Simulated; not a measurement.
# Pd3Ti, PBE: a self-consistent calculation at fixed positions

Program: an electronic-structure code (development build), plane waves with its own PAW datasets. The cell is a known structure type with other elements put in, then strained and with its atoms displaced. It was generated, and needn't be a real material.

## Input

Lengths are in Å, energies in eV and positions fractional. Keys for the starting density, mixing and convergence are left out.

```yaml
crystal:
  lattice:
    - [3.774242, 0.005711, -0.023319]
    - [0.005711, 3.764177, -0.002146]
    - [-0.023319, -0.002146, 3.768973]
  atoms:
    - { symbol: Pd, position: [0.968291, 0.503018, 0.507775] }
    - { symbol: Pd, position: [0.503218, 0.968531, 0.46121] }
    - { symbol: Pd, position: [0.508981, 0.462245, 0.959218] }
    - { symbol: Ti, position: [0.002071, 0.051621, 0.99396] }
kpoints:
  mp_grid: { grid: [5, 5, 5], shift: [0.0, 0.5, 0.0] }
magnetization:
  spin_polarized: false
scf:
  occupations: { method: fermi_dirac }
  lower_state_search: "off"
hamiltonian:
  pseudopotentials: { kind: paw }
  xc: pbe
basis:
  ecutwfc: 420
```

## Result

- Free energy: -23419.5300 eV per cell, -5854.8825 eV per atom (its zero depends on the PAW datasets)
- Energy extrapolated to zero smearing: -23419.5087 eV per cell
- Valence electrons: 66
- k-points at the start of the run: 63
- Spin: not polarised

Electrons near each atom are the smooth valence density's integral over a sphere (radii in Å: Pd 1.40, Ti 1.40). The spheres may overlap, only waves up to 11 Å⁻¹ are summed, and the values aren't ionic charges.

| Atom | Electrons |
|---|---|
| Pd 1 | 17.79 |
| Pd 2 | 17.73 |
| Pd 3 | 17.80 |
| Ti 4 | 11.31 |

Long-wave Fourier components of the smooth valence density, as its integral over the cell times exp(-iG·r), in electrons:

| h k l | d, Å | Re | Im |
|---|---|---|---|
| 1 0 0 | 3.774 | -5.27 | 3.60 |
| 0 0 1 | 3.769 | -5.07 | 1.13 |
| 0 1 0 | 3.764 | -5.34 | -3.03 |
| 1 0 -1 | 2.683 | -3.50 | -2.44 |
| 1 1 0 | 2.669 | -4.15 | -4.03 |
| 0 1 -1 | 2.665 | -4.35 | -1.35 |
| 0 1 1 | 2.662 | -1.95 | -12.1 |
| 1 -1 0 | 2.661 | -4.22 | -1.01 |
| 1 0 1 | 2.650 | -3.85 | -1.13 |
| 1 1 -1 | 2.188 | 29.8 | -1.24 |
| 1 -1 -1 | 2.182 | 27.7 | -4.43 |
| 1 1 1 | 2.168 | 28.3 | 6.40 |
| 1 -1 1 | 2.166 | 29.6 | 3.09 |
| 2 0 0 | 1.887 | 24.0 | 1.45 |

This state isn't known to be the ground state.
